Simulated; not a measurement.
# YbAg2, a composed functional: a self-consistent calculation at fixed positions

Program: an electronic-structure code (development build), plane waves with its own PAW datasets. The cell is a known structure type with other elements put in, at an estimated volume. It was generated, and needn't be a real material.

## Input

Lengths are in Å, energies in eV and positions fractional. Keys for the starting density, mixing and convergence are left out.

```yaml
crystal:
  lattice:
    - [0.0, 3.29751678, 0.0]
    - [3.29751678, 0.0, 0.0]
    - [1.64875839, 1.64875839, -5.83678565]
  atoms:
    - { symbol: Yb, position: [0.0, 0.0, 0.0] }
    - { symbol: Ag, position: [0.333, 0.333, 0.334] }
    - { symbol: Ag, position: [0.667, 0.667, 0.666] }
kpoints:
  mp_grid: { grid: [3, 3, 2], shift: [0, 0, 0] }
magnetization:
  spin_polarized: false
scf:
  occupations: { method: gaussian, width: 0.184 }
hamiltonian:
  pseudopotentials: { kind: paw }
  xc: { preset: r2scan0, exx: 0.114 }
basis:
  ecutwfc: 500
```

## Result

The hybrid ran on the mesh above. Its free energy and density were then corrected to a 6×6×3 mesh, by adding the change that an r2SCAN run showed between the two meshes.

- Free energy: -29011.0104 eV per cell, -9670.3368 eV per atom (its zero depends on the PAW datasets)
- Valence electrons: 62
- k-points at the start of the run: 8
- Spin: not polarised

Electrons near each atom are the smooth valence density's integral over a sphere (radii in Å: Yb 1.40, Ag 1.40). The spheres may overlap, only waves up to 11 Å⁻¹ are summed, and the values aren't ionic charges.

| Atom | Electrons |
|---|---|
| Yb 1 | 22.14 |
| Ag 2 | 18.10 |
| Ag 3 | 18.10 |

Long-wave Fourier components of the smooth valence density, as its integral over the cell times exp(-iG·r), in electrons:

| h k l | d, Å | Re | Im |
|---|---|---|---|
| 0 0 1 | 5.837 | 4.27 | 0.00 |
| 0 1 0 | 3.173 | 3.82 | 0.00 |
| 0 1 1 | 3.173 | 3.82 | 0.00 |
| 1 0 0 | 3.173 | 3.82 | 0.00 |
| 1 0 1 | 3.173 | 3.82 | 0.00 |
| 0 0 2 | 2.918 | 3.90 | 0.00 |
| 0 1 2 | 2.516 | 36.5 | 0.00 |
| 0 1 -1 | 2.516 | 36.5 | 0.00 |
| 1 0 2 | 2.516 | 36.5 | 0.00 |
| 1 0 -1 | 2.516 | 36.5 | 0.00 |
| 1 1 1 | 2.332 | 34.0 | 0.00 |
| 1 -1 0 | 2.332 | 34.1 | 0.00 |
| 1 1 0 | 2.165 | 3.74 | 0.00 |
| 1 1 2 | 2.165 | 3.73 | 0.00 |

This state isn't known to be the ground state.
